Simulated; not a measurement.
# O6Cu2Ge2, HSE06: a self-consistent calculation at fixed positions

Program: an electronic-structure code (development build), plane waves with its own PAW datasets. The cell is strained, with displaced atoms. It was generated, and needn't be a real material.

## Input

Lengths are in Å, energies in eV and positions fractional. Keys for the starting density, mixing and convergence are left out.

```yaml
crystal:
  lattice:
    - [4.624328, 0.084143, -0.013458]
    - [0.140646, 8.054507, 0.058118]
    - [-0.008303, 0.021453, 2.809132]
  atoms:
    - { symbol: O, position: [0.313256, 0.069761, 0.574171] }
    - { symbol: O, position: [0.723153, 0.915763, 0.556025] }
    - { symbol: O, position: [0.260804, 0.421161, 0.483225] }
    - { symbol: O, position: [0.744436, 0.590592, 0.466535] }
    - { symbol: Cu, position: [0.502354, 0.013145, 0.020422] }
    - { symbol: Cu, position: [0.47177, 0.502173, 0.000488] }
    - { symbol: Ge, position: [0.041745, 0.269463, 0.559232] }
    - { symbol: Ge, position: [0.93383, 0.744611, 0.482418] }
    - { symbol: O, position: [0.869769, 0.244867, 0.975322] }
    - { symbol: O, position: [0.180424, 0.768148, 0.965266] }
kpoints:
  mp_grid: { grid: [3, 1, 4], shift: [0, 0, 0] }
magnetization:
  spin_polarized: false
scf:
  occupations: { method: fermi_dirac }
hamiltonian:
  pseudopotentials: { kind: paw }
  xc: hse06
basis:
  ecutwfc: 420
```

## Result

The hybrid ran on the mesh above. Its free energy and density were then corrected to a 4×3×6 mesh, by adding the change that a PBE run showed between the two meshes.

- Free energy: -25233.3874 eV per cell, -2523.3387 eV per atom (its zero depends on the PAW datasets)
- Valence electrons: 102
- k-points at the start of the run: 7
- Spin: not polarised

Electrons near each atom are the smooth valence density's integral over a sphere (radii in Å: O 0.95, Cu 1.40, Ge 1.40). The spheres may overlap, only waves up to 11 Å⁻¹ are summed, and the values aren't ionic charges.

| Atom | Electrons |
|---|---|
| O 1 | 5.95 |
| O 2 | 5.92 |
| O 3 | 5.97 |
| O 4 | 6.01 |
| Cu 5 | 20.51 |
| Cu 6 | 19.30 |
| Ge 7 | 16.27 |
| Ge 8 | 15.84 |
| O 9 | 6.21 |
| O 10 | 5.79 |

Long-wave Fourier components of the smooth valence density, as the integral over the cell of the density times exp(-iG·r), in electrons:

| h k l | d, Å | Re | Im |
|---|---|---|---|
| 0 1 0 | 8.050 | -1.00 | -0.24 |
| 1 0 0 | 4.622 | -9.21 | -1.67 |
| 1 1 0 | 4.072 | -12.0 | 2.93 |
| 0 2 0 | 4.025 | 11.3 | -0.19 |
| 1 -1 0 | 3.948 | 5.09 | 3.29 |
| 1 2 0 | 3.091 | -50.5 | 1.09 |
| 1 -2 0 | 2.983 | -55.3 | -9.27 |
| 0 0 1 | 2.809 | 2.47 | 4.23 |
| 0 3 0 | 2.683 | 3.01 | -2.93 |
| 0 1 1 | 2.664 | 6.10 | -0.21 |
| 0 1 -1 | 2.640 | -2.20 | -4.45 |
| 1 0 -1 | 2.407 | -36.4 | -8.14 |
| 1 0 1 | 2.394 | -32.0 | -0.59 |
| 1 3 0 | 2.357 | -11.9 | 7.32 |

This state isn't known to be the ground state.
